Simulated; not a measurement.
# Sm2Ru2As2O2, PBEsol: a self-consistent calculation at fixed positions

Program: an electronic-structure code (development build), plane waves with its own PAW datasets. The cell is a known structure type with other elements put in, at an estimated volume. It was generated, and needn't be a real material.

## Input

Lengths are in Å, energies in eV and positions fractional. Keys for the starting density, mixing and convergence are left out.

```yaml
crystal:
  lattice:
    - [4.101537, 0.0, 0.0]
    - [0.0, 4.101537, 0.0]
    - [0.0, 0.0, 8.223676]
  atoms:
    - { symbol: Sm, position: [0.25, 0.25, 0.13338] }
    - { symbol: Sm, position: [0.75, 0.75, 0.86662] }
    - { symbol: Ru, position: [0.75, 0.25, 0.5] }
    - { symbol: Ru, position: [0.25, 0.75, 0.5] }
    - { symbol: As, position: [0.25, 0.25, 0.6664] }
    - { symbol: As, position: [0.75, 0.75, 0.3336] }
    - { symbol: O, position: [0.75, 0.25, 0.0] }
    - { symbol: O, position: [0.25, 0.75, 0.0] }
kpoints:
  mp_grid: { grid: [5, 5, 3], shift: [0.5, 0.5, 0.0] }
magnetization:
  spin_polarized: false
scf:
  occupations: { method: fermi_dirac }
  lower_state_search: "off"
hamiltonian:
  pseudopotentials: { kind: paw }
  xc: pbesol
basis:
  ecutwfc: 420
```

## Result

- Free energy: -38670.9721 eV per cell, -4833.8715 eV per atom (its zero depends on the PAW datasets)
- Energy extrapolated to zero smearing: -38670.2059 eV per cell
- Valence electrons: 106
- k-points at the start of the run: 12
- Spin: not polarised

Electrons near each atom are the smooth valence density's integral over a sphere (radii in Å: Sm 1.40, Ru 1.40, As 1.40, O 0.95). The spheres may overlap, only waves up to 11 Å⁻¹ are summed, and the values aren't ionic charges.

| Atom | Electrons |
|---|---|
| Sm 1 | 13.74 |
| Sm 2 | 13.74 |
| Ru 3 | 15.28 |
| Ru 4 | 15.28 |
| As 5 | 14.38 |
| As 6 | 14.38 |
| O 7 | 5.65 |
| O 8 | 5.65 |

Long-wave Fourier components of the smooth valence density, as its integral over the cell times exp(-iG·r), in electrons:

| h k l | d, Å | Re | Im |
|---|---|---|---|
| 0 0 1 | 8.224 | -12.9 | 0.00 |
| 0 0 2 | 4.112 | 20.4 | 0.00 |
| 0 1 1 | 3.670 | 4.26 | 0.00 |
| 0 1 -1 | 3.670 | -4.26 | 0.00 |
| 1 0 1 | 3.670 | 4.26 | 0.00 |
| 1 0 -1 | 3.670 | -4.26 | 0.00 |
| 0 1 2 | 2.904 | -33.7 | 0.00 |
| 0 1 -2 | 2.904 | 33.7 | 0.00 |
| 1 0 2 | 2.904 | -33.7 | 0.00 |
| 1 0 -2 | 2.904 | 33.7 | 0.00 |
| 1 1 0 | 2.900 | -8.83 | 0.00 |
| 1 -1 0 | 2.900 | 8.83 | 0.00 |
| 0 0 3 | 2.741 | -3.05 | 0.00 |
| 1 1 1 | 2.735 | -10.2 | 0.00 |

This state isn't known to be the ground state.
